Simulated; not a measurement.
# MnBi2Se4, PBE: a self-consistent calculation at fixed positions

Program: an electronic-structure code (development build), plane waves with its own PAW datasets. The cell is a known structure type with other elements put in, then strained and with its atoms displaced. It was generated, and needn't be a real material.

## Input

Lengths are in Å, energies in eV and positions fractional. Keys for the starting density, mixing and convergence are left out.

```yaml
crystal:
  lattice:
    - [2.111778, 3.670671, 0.017328]
    - [-2.101316, 3.66463, 0.026588]
    - [-0.032625, -2.365315, 13.223537]
  atoms:
    - { symbol: Mn, position: [0.966702, 0.008717, 0.987277] }
    - { symbol: Bi, position: [0.41532, 0.40816, 0.282107] }
    - { symbol: Bi, position: [0.628342, 0.539266, 0.725414] }
    - { symbol: Se, position: [0.138447, 0.123174, 0.385629] }
    - { symbol: Se, position: [0.83013, 0.848942, 0.602834] }
    - { symbol: Se, position: [0.22737, 0.266514, 0.873295] }
    - { symbol: Se, position: [0.707806, 0.729848, 0.122784] }
kpoints:
  mp_grid: { grid: [5, 5, 2], shift: [0.5, 0.5, 0.0] }
magnetization:
  spin_polarized: false
scf:
  occupations: { method: fermi_dirac }
  lower_state_search: "off"
hamiltonian:
  pseudopotentials: { kind: paw }
  xc: pbe
basis:
  ecutwfc: 420
```

## Result

- Free energy: -50567.1994 eV per cell, -7223.8856 eV per atom (its zero depends on the PAW datasets)
- Energy extrapolated to zero smearing: -50567.0164 eV per cell
- Valence electrons: 109
- k-points at the start of the run: 26
- Spin: not polarised

Electrons near each atom are the smooth valence density's integral over a sphere (radii in Å: Mn 1.40, Bi 1.40, Se 1.40). The spheres may overlap, only waves up to 11 Å⁻¹ are summed, and the values aren't ionic charges.

| Atom | Electrons |
|---|---|
| Mn 1 | 13.79 |
| Bi 2 | 12.67 |
| Bi 3 | 12.65 |
| Se 4 | 14.98 |
| Se 5 | 14.89 |
| Se 6 | 14.92 |
| Se 7 | 14.82 |

Long-wave Fourier components of the smooth valence density, as its integral over the cell times exp(-iG·r), in electrons:

| h k l | d, Å | Re | Im |
|---|---|---|---|
| 0 0 1 | 13.237 | 7.41 | 0.68 |
| 0 0 2 | 6.619 | -4.24 | 3.66 |
| 0 0 3 | 4.412 | 16.3 | 2.81 |
| 1 1 -1 | 3.648 | -0.52 | 0.06 |
| 1 0 0 | 3.643 | 8.91 | 5.36 |
| 0 1 0 | 3.637 | 7.52 | -2.08 |
| 1 1 0 | 3.614 | -9.35 | -4.26 |
| 1 0 -1 | 3.596 | 9.29 | -3.38 |
| 0 1 -1 | 3.582 | 1.87 | 0.38 |
| 0 1 1 | 3.436 | -1.44 | -2.81 |
| 1 0 1 | 3.435 | -4.79 | 4.84 |
| 1 1 -2 | 3.427 | -10.8 | -2.19 |
| 1 1 1 | 3.345 | -3.54 | -3.79 |
| 1 0 -2 | 3.320 | -18.8 | -4.85 |

This state isn't known to be the ground state.
